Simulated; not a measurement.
# Ni5Nd2B4, PBE: a self-consistent calculation at fixed positions

Program: an electronic-structure code (development build), plane waves with its own PAW datasets. The cell is strained, with displaced atoms. It was generated, and needn't be a real material.

## Input

Lengths are in Å, energies in eV and positions fractional. Keys for the starting density, mixing and convergence are left out.

```yaml
crystal:
  lattice:
    - [-0.035751, 4.923422, 0.032104]
    - [4.822721, -2.496021, -0.042232]
    - [0.939986, 2.420473, -5.305443]
  atoms:
    - { symbol: Ni, position: [0.495144, 0.499917, 0.506051] }
    - { symbol: Nd, position: [0.083725, 0.815156, 0.651619] }
    - { symbol: Nd, position: [0.925629, 0.198852, 0.347125] }
    - { symbol: Ni, position: [0.450924, 0.272995, 0.873726] }
    - { symbol: Ni, position: [0.046562, 0.718049, 0.125753] }
    - { symbol: Ni, position: [0.550612, 0.719649, 0.134605] }
    - { symbol: Ni, position: [0.946098, 0.276816, 0.87457] }
    - { symbol: B, position: [0.468484, 0.055372, 0.138567] }
    - { symbol: B, position: [0.535532, 0.939356, 0.864309] }
    - { symbol: B, position: [0.384304, 0.602628, 0.837446] }
    - { symbol: B, position: [0.621264, 0.401502, 0.156836] }
kpoints:
  mp_grid: { grid: [5, 4, 4], shift: [0.5, 0.5, 0.0] }
magnetization:
  spin_polarized: false
scf:
  occupations: { method: fermi_dirac }
  lower_state_search: "off"
hamiltonian:
  pseudopotentials: { kind: paw }
  xc: pbe
basis:
  ecutwfc: 420
```

## Result

- Free energy: -44486.1143 eV per cell, -4044.1922 eV per atom (its zero depends on the PAW datasets)
- Energy extrapolated to zero smearing: -44485.5434 eV per cell
- Valence electrons: 130
- k-points at the start of the run: 40
- Spin: not polarised

Electrons near each atom are the smooth valence density's integral over a sphere (radii in Å: Ni 1.38, Nd 1.40, B 1.15). The spheres may overlap, only waves up to 11 Å⁻¹ are summed, and the values aren't ionic charges.

| Atom | Electrons |
|---|---|
| Ni 1 | 18.19 |
| Nd 2 | 11.67 |
| Nd 3 | 11.69 |
| Ni 4 | 18.45 |
| Ni 5 | 18.49 |
| Ni 6 | 18.46 |
| Ni 7 | 18.51 |
| B 8 | 3.54 |
| B 9 | 3.57 |
| B 10 | 3.41 |
| B 11 | 3.43 |

Long-wave Fourier components of the smooth valence density, as the integral over the cell of the density times exp(-iG·r), in electrons:

| h k l | d, Å | Re | Im |
|---|---|---|---|
| 0 0 1 | 5.316 | 22.3 | -0.01 |
| 0 1 0 | 4.724 | -19.4 | -0.42 |
| 1 -1 0 | 4.200 | 9.90 | 0.03 |
| 1 0 1 | 4.128 | 11.6 | 0.72 |
| 1 -1 1 | 3.924 | -6.23 | -1.24 |
| 1 0 0 | 3.924 | -6.56 | -0.01 |
| 0 1 1 | 3.902 | 31.6 | 0.30 |
| 0 1 -1 | 3.249 | -21.7 | -1.34 |
| 1 -1 -1 | 2.896 | -21.6 | -0.99 |
| 1 0 2 | 2.849 | -18.6 | 0.10 |
| 1 -2 0 | 2.692 | -23.6 | -1.81 |
| 0 0 2 | 2.658 | 5.58 | -0.94 |
| 1 0 -1 | 2.654 | 0.09 | 1.38 |
| 1 1 1 | 2.653 | -24.2 | 1.77 |

This state isn't known to be the ground state. Spin polarisation was switched off, and a magnetic state may lie much lower.
